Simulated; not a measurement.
# TlClO4, r2SCAN: a self-consistent calculation at fixed positions

Program: an electronic-structure code (development build), plane waves with its own PAW datasets. The cell is strained, with displaced atoms. It was generated, and needn't be a real material.

## Input

Lengths are in Å, energies in eV and positions fractional. Keys for the starting density, mixing and convergence are left out.

```yaml
crystal:
  lattice:
    - [-0.00206, 3.813348, 3.820585]
    - [3.813976, 0.003762, 3.814763]
    - [3.822897, 3.816446, -0.005158]
  atoms:
    - { symbol: Tl, position: [0.496761, 0.517361, 0.50608] }
    - { symbol: Cl, position: [0.972511, 0.994684, 0.984177] }
    - { symbol: O, position: [0.129648, 0.147388, 0.126456] }
    - { symbol: O, position: [0.664384, 0.106208, 0.17541] }
    - { symbol: O, position: [0.071404, 0.109937, 0.655356] }
    - { symbol: O, position: [0.071526, 0.654825, 0.153903] }
kpoints:
  mp_grid: { grid: [4, 4, 4], shift: [0.5, 0.0, 0.0] }
magnetization:
  spin_polarized: false
scf:
  occupations: { method: fermi_dirac }
  lower_state_search: "off"
hamiltonian:
  pseudopotentials: { kind: paw }
  xc: r2scan
basis:
  ecutwfc: 500
```

## Result

- Free energy: -14804.7728 eV per cell, -2467.4621 eV per atom (its zero depends on the PAW datasets)
- Energy extrapolated to zero smearing: -14804.7727 eV per cell
- Valence electrons: 44
- k-points at the start of the run: 32
- Spin: not polarised

Electrons near each atom are the smooth valence density's integral over a sphere (radii in Å: Tl 1.40, Cl 1.28, O 0.95). The spheres may overlap, only waves up to 11 Å⁻¹ are summed, and the values aren't ionic charges.

| Atom | Electrons |
|---|---|
| Tl 1 | 11.09 |
| Cl 2 | 9.24 |
| O 3 | 5.39 |
| O 4 | 5.91 |
| O 5 | 5.87 |
| O 6 | 5.78 |

Long-wave Fourier components of the smooth valence density, as its integral over the cell times exp(-iG·r), in electrons:

| h k l | d, Å | Re | Im |
|---|---|---|---|
| 0 0 1 | 4.415 | 1.43 | -7.74 |
| 1 0 0 | 4.410 | 5.54 | -3.38 |
| 1 1 1 | 4.407 | 2.08 | 9.23 |
| 0 1 0 | 4.401 | 3.65 | -5.34 |
| 1 1 0 | 3.820 | 13.6 | 0.47 |
| 0 1 1 | 3.820 | 13.0 | -1.15 |
| 1 0 1 | 3.813 | 15.0 | -0.03 |
| 1 0 -1 | 2.705 | 8.59 | 0.05 |
| 1 1 2 | 2.701 | 7.26 | -3.16 |
| 2 1 1 | 2.699 | 8.52 | 7.37 |
| 0 1 -1 | 2.699 | 8.28 | -0.57 |
| 1 2 1 | 2.697 | 8.17 | 1.60 |
| 1 -1 0 | 2.696 | 9.19 | 1.95 |
| 0 1 2 | 2.306 | -9.08 | -2.59 |

This state isn't known to be the ground state.
